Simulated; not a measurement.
# MgAlF5, a composed functional: a self-consistent calculation at fixed positions

Program: an electronic-structure code (development build), plane waves with its own PAW datasets. The cell matches entry 9017774 of the Crystallography Open Database, at 1.013 times its volume per atom.

## Input

Lengths are in Å, energies in eV and positions fractional. Keys for the starting density, mixing and convergence are left out.

```yaml
crystal:
  lattice:
    - [0.0, 0.0, 3.558415]
    - [3.649811, -3.07482, 1.779207]
    - [3.649811, 3.07482, -1.779207]
  atoms:
    - { symbol: Mg, position: [0.0, 0.0, 0.0] }
    - { symbol: Al, position: [0.0, 0.5, 0.5] }
    - { symbol: F, position: [0.0, 0.74, 0.74] }
    - { symbol: F, position: [0.0, 0.26, 0.26] }
    - { symbol: F, position: [0.5, 0.5, 0.5] }
    - { symbol: F, position: [0.71, 0.79, 0.21] }
    - { symbol: F, position: [0.29, 0.21, 0.79] }
kpoints:
  mp_grid: { grid: [6, 4, 4], shift: [0.0, 0.5, 0.5] }
magnetization:
  spin_polarized: false
scf:
  occupations: { method: fermi_dirac, width: 0.0372 }
  lower_state_search: "off"
hamiltonian:
  pseudopotentials: { kind: paw }
  xc:
    exchange: { pbe: { weight: 1.0, kappa: 0.894, mu: 0.1673 } }
    correlation: { pbe: { weight: 1.0, beta: 0.0464 } }
basis:
  ecutwfc: 420
```

## Result

- Free energy: -6487.0346 eV per cell, -926.7192 eV per atom (its zero depends on the PAW datasets)
- Energy extrapolated to zero smearing: -6487.0346 eV per cell
- Valence electrons: 48
- k-points at the start of the run: 32
- Spin: not polarised

Electrons near each atom are the smooth valence density's integral over a sphere (radii in Å: Mg 1.40, Al 1.40, F 0.96). The spheres may overlap, only waves up to 11 Å⁻¹ are summed, and the values aren't ionic charges.

| Atom | Electrons |
|---|---|
| Mg 1 | 9.46 |
| Al 2 | 5.32 |
| F 3 | 6.81 |
| F 4 | 6.81 |
| F 5 | 6.85 |
| F 6 | 6.79 |
| F 7 | 6.79 |

Long-wave Fourier components of the smooth valence density, as its integral over the cell times exp(-iG·r), in electrons:

| h k l | d, Å | Re | Im |
|---|---|---|---|
| 0 1 0 | 4.703 | 2.89 | 0.00 |
| 0 0 1 | 4.703 | 2.89 | 0.00 |
| 0 1 1 | 3.650 | 14.2 | 0.00 |
| 1 1 0 | 3.199 | 0.25 | 0.00 |
| 1 0 -1 | 3.199 | 0.25 | 0.00 |
| 1 0 0 | 3.080 | 10.4 | 0.00 |
| 1 1 -1 | 3.080 | 10.4 | 0.00 |
| 0 1 -1 | 3.075 | 14.6 | 0.00 |
| 1 1 1 | 2.354 | -9.94 | 0.00 |
| 1 2 0 | 2.354 | -9.94 | 0.00 |
| 1 0 -2 | 2.354 | -9.94 | 0.00 |
| 1 -1 -1 | 2.354 | -9.94 | 0.00 |
| 0 2 0 | 2.352 | -6.43 | 0.00 |
| 0 0 2 | 2.352 | -6.43 | 0.00 |

This state isn't known to be the ground state.
